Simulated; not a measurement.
# Cu2P4Ho2, revPBE: a self-consistent calculation at fixed positions

Program: an electronic-structure code (development build), plane waves with its own PAW datasets. The cell matches entry 1531904 of the Crystallography Open Database, at 0.996 times its volume per atom.

## Input

Lengths are in Å, energies in eV and positions fractional. Keys for the starting density, mixing and convergence are left out.

```yaml
crystal:
  lattice:
    - [2.63317689, 2.64915673, 0.0]
    - [2.63317689, -2.64915673, 0.0]
    - [0.0, 0.0, -9.63284321]
  atoms:
    - { symbol: Cu, position: [0.25, 0.25, 0.5] }
    - { symbol: Cu, position: [0.75, 0.75, 0.5] }
    - { symbol: P, position: [0.25, 0.25, 0.0] }
    - { symbol: P, position: [0.75, 0.75, 0.0] }
    - { symbol: Ho, position: [0.25, 0.75, 0.765] }
    - { symbol: Ho, position: [0.75, 0.25, 0.235] }
    - { symbol: P, position: [0.25, 0.75, 0.3403] }
    - { symbol: P, position: [0.75, 0.25, 0.6597] }
kpoints:
  mp_grid: { grid: [5, 5, 2], shift: [0.5, 0.5, 0.5] }
magnetization:
  spin_polarized: false
scf:
  occupations: { method: fermi_dirac, width: 0.0789 }
  lower_state_search: "off"
hamiltonian:
  pseudopotentials: { kind: paw }
  xc: revpbe
basis:
  ecutwfc: 420
```

## Result

- Free energy: -38945.9996 eV per cell, -4868.2499 eV per atom (its zero depends on the PAW datasets)
- Energy extrapolated to zero smearing: -38945.5441 eV per cell
- Valence electrons: 100
- k-points at the start of the run: 9
- Spin: not polarised

Electrons near each atom are the smooth valence density's integral over a sphere (radii in Å: Cu 1.40, P 1.39, Ho 1.40). The spheres may overlap, only waves up to 11 Å⁻¹ are summed, and the values aren't ionic charges.

| Atom | Electrons |
|---|---|
| Cu 1 | 18.90 |
| Cu 2 | 18.90 |
| P 3 | 4.46 |
| P 4 | 4.46 |
| Ho 5 | 19.10 |
| Ho 6 | 19.10 |
| P 7 | 4.73 |
| P 8 | 4.73 |

Long-wave Fourier components of the smooth valence density, as its integral over the cell times exp(-iG·r), in electrons:

| h k l | d, Å | Re | Im |
|---|---|---|---|
| 0 0 1 | 9.633 | -28.9 | 0.00 |
| 0 0 2 | 4.816 | 3.76 | 0.00 |
| 0 1 1 | 3.482 | -25.6 | 0.00 |
| 0 1 -1 | 3.482 | 25.6 | 0.00 |
| 1 0 1 | 3.482 | 25.6 | 0.00 |
| 1 0 -1 | 3.482 | -25.6 | 0.00 |
| 0 0 3 | 3.211 | -29.9 | 0.00 |
| 0 1 2 | 2.952 | -8.15 | 0.00 |
| 0 1 -2 | 2.952 | 8.15 | 0.00 |
| 1 0 2 | 2.952 | 8.15 | 0.00 |
| 1 0 -2 | 2.952 | -8.15 | 0.00 |
| 1 -1 0 | 2.649 | 2.66 | 0.00 |
| 1 1 0 | 2.633 | -2.71 | 0.00 |
| 1 -1 1 | 2.554 | -25.5 | 0.00 |

This state isn't known to be the ground state.
